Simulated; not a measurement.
# Ca4Si4Zn4, a composed functional: a self-consistent calculation at fixed positions

Program: an electronic-structure code (development build), plane waves with its own PAW datasets. The cell is a known structure type with other elements put in, at an estimated volume, with no exact symmetry. It was generated, and needn't be a real material.

## Input

Lengths are in Å, energies in eV and positions fractional. Keys for the starting density, mixing and convergence are left out.

```yaml
crystal:
  lattice:
    - [7.64425323, 0.03672446, -0.0104041]
    - [0.02176534, 4.42266372, 0.00619207]
    - [-0.01159395, 0.01164252, 8.41973566]
  atoms:
    - { symbol: Ca, position: [0.012562, 0.235731, 0.683272] }
    - { symbol: Ca, position: [0.48151, 0.766685, 0.175671] }
    - { symbol: Ca, position: [0.519137, 0.234426, 0.829984] }
    - { symbol: Ca, position: [0.989106, 0.750765, 0.318296] }
    - { symbol: Si, position: [0.270144, 0.251629, 0.389336] }
    - { symbol: Si, position: [0.224697, 0.762717, 0.880624] }
    - { symbol: Si, position: [0.764386, 0.245672, 0.119033] }
    - { symbol: Si, position: [0.747681, 0.743732, 0.612111] }
    - { symbol: Zn, position: [0.143811, 0.252383, 0.067232] }
    - { symbol: Zn, position: [0.355056, 0.749584, 0.553957] }
    - { symbol: Zn, position: [0.645531, 0.243556, 0.42929] }
    - { symbol: Zn, position: [0.863393, 0.764213, 0.945947] }
kpoints:
  mp_grid: { grid: [3, 4, 2], shift: [0.5, 0.5, 0.0] }
magnetization:
  spin_polarized: false
scf:
  occupations: { method: fermi_dirac }
  lower_state_search: "off"
hamiltonian:
  pseudopotentials: { kind: paw }
  xc: { exchange: { rpw86: 0.52, rpbe: 0.48 }, correlation: pbe }
basis:
  ecutwfc: 420
```

## Result

- Free energy: -23240.3023 eV per cell, -1936.6919 eV per atom (its zero depends on the PAW datasets)
- Energy extrapolated to zero smearing: -23240.2611 eV per cell
- Valence electrons: 104
- k-points at the start of the run: 12
- Spin: not polarised

Electrons near each atom are the smooth valence density's integral over a sphere (radii in Å: Ca 1.40, Si 1.40, Zn 1.40). The spheres may overlap, only waves up to 11 Å⁻¹ are summed, and the values aren't ionic charges.

| Atom | Electrons |
|---|---|
| Ca 1 | 8.40 |
| Ca 2 | 8.39 |
| Ca 3 | 8.37 |
| Ca 4 | 8.41 |
| Si 5 | 3.10 |
| Si 6 | 3.08 |
| Si 7 | 3.11 |
| Si 8 | 3.06 |
| Zn 9 | 11.07 |
| Zn 10 | 11.05 |
| Zn 11 | 11.06 |
| Zn 12 | 11.08 |

Long-wave Fourier components of the smooth valence density, as the integral over the cell of the density times exp(-iG·r), in electrons:

| h k l | d, Å | Re | Im |
|---|---|---|---|
| 0 0 1 | 8.420 | 0.84 | -2.06 |
| 1 0 0 | 7.644 | 1.00 | -0.29 |
| 1 0 -1 | 5.667 | 11.4 | -0.40 |
| 1 0 1 | 5.652 | 11.2 | 1.13 |
| 0 1 0 | 4.423 | 3.43 | -0.01 |
| 0 0 2 | 4.210 | 11.8 | 0.63 |
| 0 1 1 | 3.920 | 5.46 | 0.26 |
| 0 1 -1 | 3.911 | -3.55 | -1.10 |
| 1 1 0 | 3.844 | 0.53 | 1.53 |
| 2 0 0 | 3.822 | 10.4 | 0.15 |
| 1 -1 0 | 3.812 | -1.40 | 0.22 |
| 1 0 -2 | 3.692 | 14.4 | 1.18 |
| 1 0 2 | 3.683 | -15.9 | -1.96 |
| 1 1 1 | 3.498 | -20.4 | 1.89 |

This state isn't known to be the ground state.
